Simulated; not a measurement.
# RbSnF6, PBE: a self-consistent calculation at fixed positions

Program: an electronic-structure code (development build), plane waves with its own PAW datasets. The cell is a known structure type with other elements put in, then strained and with its atoms displaced. It was generated, and needn't be a real material.

## Input

Lengths are in Å, energies in eV and positions fractional. Keys for the starting density, mixing and convergence are left out.

```yaml
crystal:
  lattice:
    - [3.924918, 2.247175, 2.751768]
    - [-4.002161, 2.299831, 2.818995]
    - [0.006979, -4.579329, 2.812164]
  atoms:
    - { symbol: Rb, position: [0.52457, 0.49996, 0.511796] }
    - { symbol: Sn, position: [0.996708, 0.001596, 0.992315] }
    - { symbol: F, position: [0.197422, 0.304991, 0.930514] }
    - { symbol: F, position: [0.922645, 0.183096, 0.28822] }
    - { symbol: F, position: [0.296173, 0.905168, 0.186292] }
    - { symbol: F, position: [0.790583, 0.719627, 0.096718] }
    - { symbol: F, position: [0.05425, 0.807773, 0.731105] }
    - { symbol: F, position: [0.704408, 0.101422, 0.823317] }
kpoints:
  mp_grid: { grid: [4, 4, 4], shift: [0.0, 0.0, 0.0] }
magnetization:
  spin_polarized: false
scf:
  occupations: { method: fermi_dirac }
  lower_state_search: "off"
hamiltonian:
  pseudopotentials: { kind: paw }
  xc: pbe
basis:
  ecutwfc: 420
```

## Result

- Free energy: -14141.7015 eV per cell, -1767.7127 eV per atom (its zero depends on the PAW datasets)
- Energy extrapolated to zero smearing: -14141.5579 eV per cell
- Valence electrons: 65
- k-points at the start of the run: 36
- Spin: not polarised

Electrons near each atom are the smooth valence density's integral over a sphere (radii in Å: Rb 1.40, Sn 1.40, F 0.96). The spheres may overlap, only waves up to 11 Å⁻¹ are summed, and the values aren't ionic charges.

| Atom | Electrons |
|---|---|
| Rb 1 | 7.42 |
| Sn 2 | 13.89 |
| F 3 | 6.67 |
| F 4 | 6.69 |
| F 5 | 6.64 |
| F 6 | 6.66 |
| F 7 | 6.82 |
| F 8 | 6.71 |

Long-wave Fourier components of the smooth valence density, as its integral over the cell times exp(-iG·r), in electrons:

| h k l | d, Å | Re | Im |
|---|---|---|---|
| 0 1 0 | 5.356 | 16.6 | 0.08 |
| 0 0 1 | 5.326 | 18.9 | 0.04 |
| 1 0 0 | 5.243 | 16.4 | 2.27 |
| 0 1 -1 | 3.981 | 14.4 | 0.65 |
| 1 -1 0 | 3.963 | 15.5 | 0.43 |
| 1 0 -1 | 3.935 | 14.7 | -1.70 |
| 0 1 1 | 3.601 | 15.8 | -0.67 |
| 1 0 1 | 3.565 | 13.6 | -0.51 |
| 1 1 0 | 3.563 | 14.5 | 0.61 |
| 1 -1 -1 | 3.180 | 6.55 | 1.45 |
| 1 -1 1 | 3.179 | 10.4 | 1.76 |
| 1 1 -1 | 3.163 | 11.4 | 0.66 |
| 1 1 1 | 2.794 | -21.1 | 2.52 |
| 0 2 0 | 2.678 | -1.63 | 0.66 |

This state isn't known to be the ground state.
